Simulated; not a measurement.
# CO2NH4, PBE: a self-consistent calculation at fixed positions

Program: an electronic-structure code (development build), plane waves with its own PAW datasets. The system is an isolated atom, molecule or cluster in a periodic box.

## Input

Lengths are in Å, energies in eV and positions fractional. Keys for the starting density, mixing and convergence are left out.

```yaml
crystal:
  lattice:
    - [13.559097, 0.0, 0.0]
    - [0.0, 11.948811, 0.0]
    - [0.0, 0.0, 10.824539]
  atoms:
    - { symbol: C, position: [0.535442433, 0.577772002, 0.49111911], spin: 1.0 }
    - { symbol: O, position: [0.467694387, 0.52182307, 0.579119485] }
    - { symbol: O, position: [0.599615405, 0.495292415, 0.443409821] }
    - { symbol: "N", position: [0.405311255, 0.456726918, 0.506481057] }
    - { symbol: H, position: [0.492278439, 0.615955678, 0.420880515] }
    - { symbol: H, position: [0.651632139, 0.49073024, 0.501017927] }
    - { symbol: H, position: [0.437829726, 0.384044322, 0.485055248] }
    - { symbol: H, position: [0.348367861, 0.440127903, 0.570671346] }
kpoints:
  mp_grid: { grid: [1, 1, 1], shift: [0.0, 0.0, 0.0] }
magnetization:
  spin_polarized: true
scf:
  occupations: { method: fermi_dirac }
hamiltonian:
  pseudopotentials: { kind: paw }
  xc: pbe
basis:
  ecutwfc: 420
```

## Result

- Free energy: -1828.6660 eV per cell, -228.5832 eV per atom (its zero depends on the PAW datasets)
- Energy extrapolated to zero smearing: -1828.6659 eV per cell
- Valence electrons: 25
- k-points at the start of the run: 1
- Spin: collinear
- Total spin moment of the cell: about 1.0 μB

Electrons near each atom are the smooth valence density's integral over a sphere (radii in Å: C 1.06, O 0.95, N 1.02, H 0.66). The spheres may overlap, only waves up to 11 Å⁻¹ are summed, and the values aren't ionic charges. The spin moments are the program's own, from other spheres that don't overlap.

| Atom | Electrons | Spin moment, μB |
|---|---|---|
| C 1 | 4.45 | 0.16 |
| O 2 | 5.90 | 0.01 |
| O 3 | 5.97 | 0.04 |
| N 4 | 5.51 | 0.02 |
| H 5 | 0.91 | 0.01 |
| H 6 | 1.11 | 0.01 |
| H 7 | 1.00 | 0.00 |
| H 8 | 0.90 | 0.00 |

Long-wave Fourier components of the smooth valence density, as its integral over the cell times exp(-iG·r), in electrons:

| h k l | d, Å | Re | Im |
|---|---|---|---|
| 1 0 0 | 13.559 | -21.5 | -0.07 |
| 0 1 0 | 11.949 | -23.1 | 0.81 |
| 0 0 1 | 10.825 | -22.8 | 0.54 |
| 1 1 0 | 8.965 | 18.6 | -1.21 |
| 1 -1 0 | 8.965 | 21.0 | 1.07 |
| 1 0 1 | 8.460 | 21.7 | -0.68 |
| 1 0 -1 | 8.460 | 17.4 | 0.83 |
| 0 1 1 | 8.022 | 21.1 | -1.23 |
| 0 1 -1 | 8.022 | 21.0 | -0.04 |
| 1 1 1 | 6.904 | -18.9 | 1.77 |
| 1 1 -1 | 6.904 | -14.7 | 0.24 |
| 1 -1 1 | 6.904 | -21.3 | -0.03 |
| 1 -1 -1 | 6.904 | -17.1 | -1.77 |
| 2 0 0 | 6.779 | 12.9 | 0.34 |

This state isn't known to be the ground state.
